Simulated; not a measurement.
# Co2N6C6Na2, a composed functional: a self-consistent calculation at fixed positions

Program: an electronic-structure code (development build), plane waves with its own PAW datasets. The cell is a known structure type with other elements put in, at an estimated volume. It was generated, and needn't be a real material.

## Input

Lengths are in Å, energies in eV and positions fractional. Keys for the starting density, mixing and convergence are left out.

```yaml
crystal:
  lattice:
    - [6.489596, 0.0, 0.0]
    - [-3.244798, 5.620162, 0.0]
    - [-3.244798, 1.873387, 6.29628]
  atoms:
    - { symbol: Co, position: [0.0, 0.0, 0.0] }
    - { symbol: Co, position: [0.5, 0.5, 0.50001] }
    - { symbol: "N", position: [0.43674, 0.27566, 0.30972] }
    - { symbol: "N", position: [0.72434, 0.85136, 0.30972] }
    - { symbol: "N", position: [0.14864, 0.56326, 0.30972] }
    - { symbol: "N", position: [0.56326, 0.72434, 0.69028] }
    - { symbol: "N", position: [0.27566, 0.14864, 0.69028] }
    - { symbol: "N", position: [0.85136, 0.43674, 0.69028] }
    - { symbol: C, position: [0.2913, 0.1839, 0.1791] }
    - { symbol: C, position: [0.8161, 0.9283, 0.1791] }
    - { symbol: C, position: [0.0717, 0.7087, 0.1791] }
    - { symbol: C, position: [0.7087, 0.8161, 0.8209] }
    - { symbol: C, position: [0.1839, 0.0717, 0.8209] }
    - { symbol: C, position: [0.9283, 0.2913, 0.8209] }
    - { symbol: Na, position: [0.19424, 0.80576, 0.58272] }
    - { symbol: Na, position: [0.80576, 0.19424, 0.41728] }
kpoints:
  mp_grid: { grid: [4, 4, 3], shift: [0.0, 0.0, 0.5] }
magnetization:
  spin_polarized: false
scf:
  occupations: { method: fermi_dirac }
  lower_state_search: "off"
hamiltonian:
  pseudopotentials: { kind: paw }
  xc: { exchange: rpbe, correlation: pbe }
basis:
  ecutwfc: 420
```

## Result

- Free energy: -17064.4011 eV per cell, -1066.5251 eV per atom (its zero depends on the PAW datasets)
- Energy extrapolated to zero smearing: -17064.2718 eV per cell
- Valence electrons: 106
- k-points at the start of the run: 26
- Spin: not polarised

Electrons near each atom are the smooth valence density's integral over a sphere (radii in Å: Co 1.39, N 1.02, C 1.06, Na 1.40). The spheres may overlap, only waves up to 11 Å⁻¹ are summed, and the values aren't ionic charges.

| Atom | Electrons |
|---|---|
| Co 1 | 18.22 |
| Co 2 | 16.29 |
| N 3 | 5.42 |
| N 4 | 5.42 |
| N 5 | 5.42 |
| N 6 | 5.42 |
| N 7 | 5.42 |
| N 8 | 5.42 |
| C 9 | 4.72 |
| C 10 | 4.72 |
| C 11 | 4.72 |
| C 12 | 4.72 |
| C 13 | 4.72 |
| C 14 | 4.72 |
| Na 15 | 8.25 |
| Na 16 | 8.25 |

Long-wave Fourier components of the smooth valence density, as its integral over the cell times exp(-iG·r), in electrons:

| h k l | d, Å | Re | Im |
|---|---|---|---|
| 0 0 1 | 6.296 | -15.2 | 0.00 |
| 1 0 0 | 5.387 | 8.02 | 0.00 |
| 1 -1 -1 | 5.387 | 8.02 | 0.00 |
| 0 1 0 | 5.387 | 8.02 | 0.00 |
| 1 -1 0 | 4.830 | 27.0 | 0.00 |
| 0 1 1 | 4.830 | 27.0 | 0.00 |
| 1 0 -1 | 4.830 | 27.0 | 0.00 |
| 1 0 1 | 3.615 | 29.7 | 0.00 |
| 0 1 -1 | 3.615 | 29.7 | 0.00 |
| 1 -1 -2 | 3.615 | 29.7 | 0.00 |
| 1 -2 -1 | 3.245 | 25.9 | 0.00 |
| 2 -1 -1 | 3.245 | 25.9 | 0.00 |
| 1 1 0 | 3.245 | 25.9 | 0.00 |
| 0 0 2 | 3.148 | 8.29 | 0.00 |

This state isn't known to be the ground state.
